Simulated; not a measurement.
# Cu4S5Sn2, PBE: a self-consistent calculation at fixed positions

Program: an electronic-structure code (development build), plane waves with its own PAW datasets. The cell is a crystal's, with a point defect. It was generated, and needn't be a real material.

## Input

Lengths are in Å, energies in eV and positions fractional. Keys for the starting density, mixing and convergence are left out.

```yaml
crystal:
  lattice:
    - [6.390528, -0.013309, -0.053632]
    - [3.206804, -5.54932, 0.025597]
    - [2.176144, 0.052697, -6.156129]
  atoms:
    - { symbol: Cu, position: [0.233827, 0.484756, 0.495242] }
    - { symbol: Cu, position: [0.720349, 0.549231, 0.989666] }
    - { symbol: Cu, position: [0.384255, 0.127973, 0.02887] }
    - { symbol: Cu, position: [0.598495, 0.820143, 0.503645] }
    - { symbol: S, position: [0.73921, 0.144783, 0.861418] }
    - { symbol: S, position: [0.914564, 0.871228, 0.402613] }
    - { symbol: S, position: [0.613272, 0.561195, 0.364674] }
    - { symbol: S, position: [0.118065, 0.453358, 0.862242] }
    - { symbol: S, position: [0.259152, 0.157932, 0.353723] }
    - { symbol: Sn, position: [0.07198, 0.782256, 0.998864] }
    - { symbol: Sn, position: [0.908032, 0.153616, 0.514151] }
kpoints:
  mp_grid: { grid: [4, 3, 3], shift: [0.0, 0.5, 0.0] }
magnetization:
  spin_polarized: false
scf:
  occupations: { method: methfessel_paxton, width: 0.1898 }
  lower_state_search: "off"
hamiltonian:
  pseudopotentials: { kind: paw }
  xc: pbe
total_charge: 2
basis:
  ecutwfc: 420
```

## Result

- Free energy: -43073.5758 eV per cell, -3915.7796 eV per atom (its zero depends on the PAW datasets)
- Energy extrapolated to zero smearing: -43073.5772 eV per cell
- Valence electrons: 132
- k-points at the start of the run: 19
- Spin: not polarised

Electrons near each atom are the smooth valence density's integral over a sphere (radii in Å: Cu 1.40, S 1.32, Sn 1.40). The spheres may overlap, only waves up to 11 Å⁻¹ are summed, and the values aren't ionic charges.

| Atom | Electrons |
|---|---|
| Cu 1 | 18.42 |
| Cu 2 | 18.36 |
| Cu 3 | 18.85 |
| Cu 4 | 18.98 |
| S 5 | 5.53 |
| S 6 | 5.87 |
| S 7 | 5.53 |
| S 8 | 5.51 |
| S 9 | 5.78 |
| Sn 10 | 12.21 |
| Sn 11 | 13.05 |

Long-wave Fourier components of the smooth valence density, as its integral over the cell times exp(-iG·r), in electrons:

| h k l | d, Å | Re | Im |
|---|---|---|---|
| 0 0 1 | 6.137 | -4.23 | -4.01 |
| 0 1 0 | 5.542 | -5.72 | 4.75 |
| 1 1 0 | 5.304 | -21.9 | 0.52 |
| 1 0 0 | 5.259 | -5.45 | 1.75 |
| 1 0 1 | 4.787 | -7.04 | 7.04 |
| 1 1 1 | 4.760 | -7.82 | -3.57 |
| 0 1 -1 | 4.152 | -1.88 | -2.21 |
| 0 1 1 | 4.075 | 0.35 | -9.08 |
| 1 1 -1 | 3.534 | -1.08 | -12.1 |
| 1 0 -1 | 3.497 | 3.07 | -2.03 |
| 1 2 0 | 3.162 | -0.26 | -0.38 |
| 2 1 1 | 3.156 | -0.43 | 4.64 |
| 1 -1 0 | 3.133 | 11.0 | 2.51 |
| 1 0 2 | 3.097 | -12.9 | 5.69 |

This state isn't known to be the ground state.
